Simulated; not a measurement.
# Yb4Ga4Mn4, r2SCAN: a self-consistent calculation at fixed positions

Program: an electronic-structure code (development build), plane waves with its own PAW datasets. The cell is a known structure type with other elements put in, then strained and with its atoms displaced. It was generated, and needn't be a real material.

## Input

Lengths are in Å, energies in eV and positions fractional. Keys for the starting density, mixing and convergence are left out.

```yaml
crystal:
  lattice:
    - [7.274878, -0.038144, 0.041989]
    - [-0.022553, 4.345996, 0.006072]
    - [0.046311, 0.011328, 8.018681]
  atoms:
    - { symbol: Yb, position: [0.043887, 0.226219, 0.679922] }
    - { symbol: Yb, position: [0.500852, 0.75644, 0.194065] }
    - { symbol: Yb, position: [0.474022, 0.256872, 0.802941] }
    - { symbol: Yb, position: [0.980893, 0.801258, 0.354302] }
    - { symbol: Ga, position: [0.241878, 0.299931, 0.367854] }
    - { symbol: Ga, position: [0.250222, 0.785269, 0.864317] }
    - { symbol: Ga, position: [0.790309, 0.194227, 0.122276] }
    - { symbol: Ga, position: [0.762081, 0.798047, 0.642269] }
    - { symbol: Mn, position: [0.075234, 0.196161, 0.066544] }
    - { symbol: Mn, position: [0.343504, 0.740061, 0.557459] }
    - { symbol: Mn, position: [0.62154, 0.232506, 0.453715] }
    - { symbol: Mn, position: [0.854378, 0.778749, 0.952361] }
kpoints:
  mp_grid: { grid: [3, 4, 3], shift: [0.0, 0.5, 0.5] }
magnetization:
  spin_polarized: false
scf:
  occupations: { method: gaussian, width: 0.0338 }
  lower_state_search: standard
hamiltonian:
  pseudopotentials: { kind: paw }
  xc: r2scan
basis:
  ecutwfc: 500
```

## Result

- Free energy: -85993.7603 eV per cell, -7166.1467 eV per atom (its zero depends on the PAW datasets)
- Energy extrapolated to zero smearing: -85993.7546 eV per cell
- Valence electrons: 208
- k-points at the start of the run: 18
- Spin: not polarised

Electrons near each atom are the smooth valence density's integral over a sphere (radii in Å: Yb 1.40, Ga 1.40, Mn 1.40). The spheres may overlap, only waves up to 11 Å⁻¹ are summed, and the values aren't ionic charges.

| Atom | Electrons |
|---|---|
| Yb 1 | 22.08 |
| Yb 2 | 21.99 |
| Yb 3 | 22.07 |
| Yb 4 | 22.06 |
| Ga 5 | 12.15 |
| Ga 6 | 12.17 |
| Ga 7 | 12.52 |
| Ga 8 | 12.11 |
| Mn 9 | 14.49 |
| Mn 10 | 14.29 |
| Mn 11 | 14.11 |
| Mn 12 | 14.31 |

Long-wave Fourier components of the smooth valence density, as its integral over the cell times exp(-iG·r), in electrons:

| h k l | d, Å | Re | Im |
|---|---|---|---|
| 0 0 1 | 8.018 | -7.63 | 3.26 |
| 1 0 0 | 7.274 | 7.05 | -4.55 |
| 1 0 1 | 5.419 | 11.1 | 4.77 |
| 1 0 -1 | 5.357 | -9.78 | 9.09 |
| 0 1 0 | 4.346 | 22.1 | 0.21 |
| 0 0 2 | 4.009 | -13.3 | -0.27 |
| 0 1 1 | 3.825 | 25.5 | -2.60 |
| 0 1 -1 | 3.816 | -16.3 | -0.10 |
| 1 -1 0 | 3.748 | 20.3 | 12.4 |
| 1 1 0 | 3.714 | 7.01 | 5.35 |
| 2 0 0 | 3.637 | 29.5 | 6.76 |
| 1 0 2 | 3.529 | 28.4 | 6.46 |
| 1 0 -2 | 3.494 | -2.57 | 10.8 |
| 1 -1 1 | 3.400 | 14.9 | 7.56 |

This state isn't known to be the ground state.
